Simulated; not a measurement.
# O2H2Li2, LDA: a self-consistent calculation at fixed positions

Program: an electronic-structure code (development build), plane waves with its own PAW datasets. The cell matches entry 9008958 of the Crystallography Open Database, at 1.032 times its volume per atom.

## Input

Lengths are in Å, energies in eV and positions fractional. Keys for the starting density, mixing and convergence are left out.

```yaml
crystal:
  lattice:
    - [3.58378282, 0.0, 0.0]
    - [0.0, 3.58378282, 0.0]
    - [0.0, 0.0, 4.380179]
  atoms:
    - { symbol: O, position: [0.0, 0.5, 0.1941] }
    - { symbol: O, position: [0.5, 0.0, 0.8059] }
    - { symbol: H, position: [0.0, 0.5, 0.4072] }
    - { symbol: H, position: [0.5, 0.0, 0.5928] }
    - { symbol: Li, position: [0.0, 0.0, 0.0] }
    - { symbol: Li, position: [0.5, 0.5, 0.0] }
kpoints:
  mp_grid: { grid: [5, 5, 4], shift: [0.0, 0.0, 0.0] }
magnetization:
  spin_polarized: false
scf:
  occupations: { method: tetrahedron }
  lower_state_search: "off"
hamiltonian:
  pseudopotentials: { kind: paw }
  xc: lda
basis:
  ecutwfc: 420
```

## Result

- Free energy: -1549.3691 eV per cell, -258.2282 eV per atom (its zero depends on the PAW datasets)
- Valence electrons: 20
- k-points at the start of the run: 18
- Spin: not polarised

Electrons near each atom are the smooth valence density's integral over a sphere (radii in Å: O 0.95, H 0.66, Li 1.40). The spheres may overlap, only waves up to 11 Å⁻¹ are summed, and the values aren't ionic charges.

| Atom | Electrons |
|---|---|
| O 1 | 5.86 |
| O 2 | 5.86 |
| H 3 | 1.14 |
| H 4 | 1.14 |
| Li 5 | 3.62 |
| Li 6 | 3.62 |

Long-wave Fourier components of the smooth valence density, as its integral over the cell times exp(-iG·r), in electrons:

| h k l | d, Å | Re | Im |
|---|---|---|---|
| 0 0 1 | 4.380 | 7.16 | 0.00 |
| 0 1 1 | 2.774 | 0.00 | 8.72 |
| 0 1 -1 | 2.774 | 0.00 | -8.72 |
| 1 0 1 | 2.774 | 0.00 | -8.72 |
| 1 0 -1 | 2.774 | 0.00 | 8.72 |
| 1 1 0 | 2.534 | -5.32 | 0.00 |
| 1 -1 0 | 2.534 | -5.32 | 0.00 |
| 1 1 1 | 2.193 | 1.43 | 0.00 |
| 1 1 -1 | 2.193 | 1.43 | 0.00 |
| 1 -1 1 | 2.193 | 1.43 | 0.00 |
| 1 -1 -1 | 2.193 | 1.43 | 0.00 |
| 0 0 2 | 2.190 | -1.83 | 0.00 |
| 0 1 2 | 1.869 | 0.00 | 2.99 |
| 0 1 -2 | 1.869 | 0.00 | -2.99 |

This state isn't known to be the ground state.
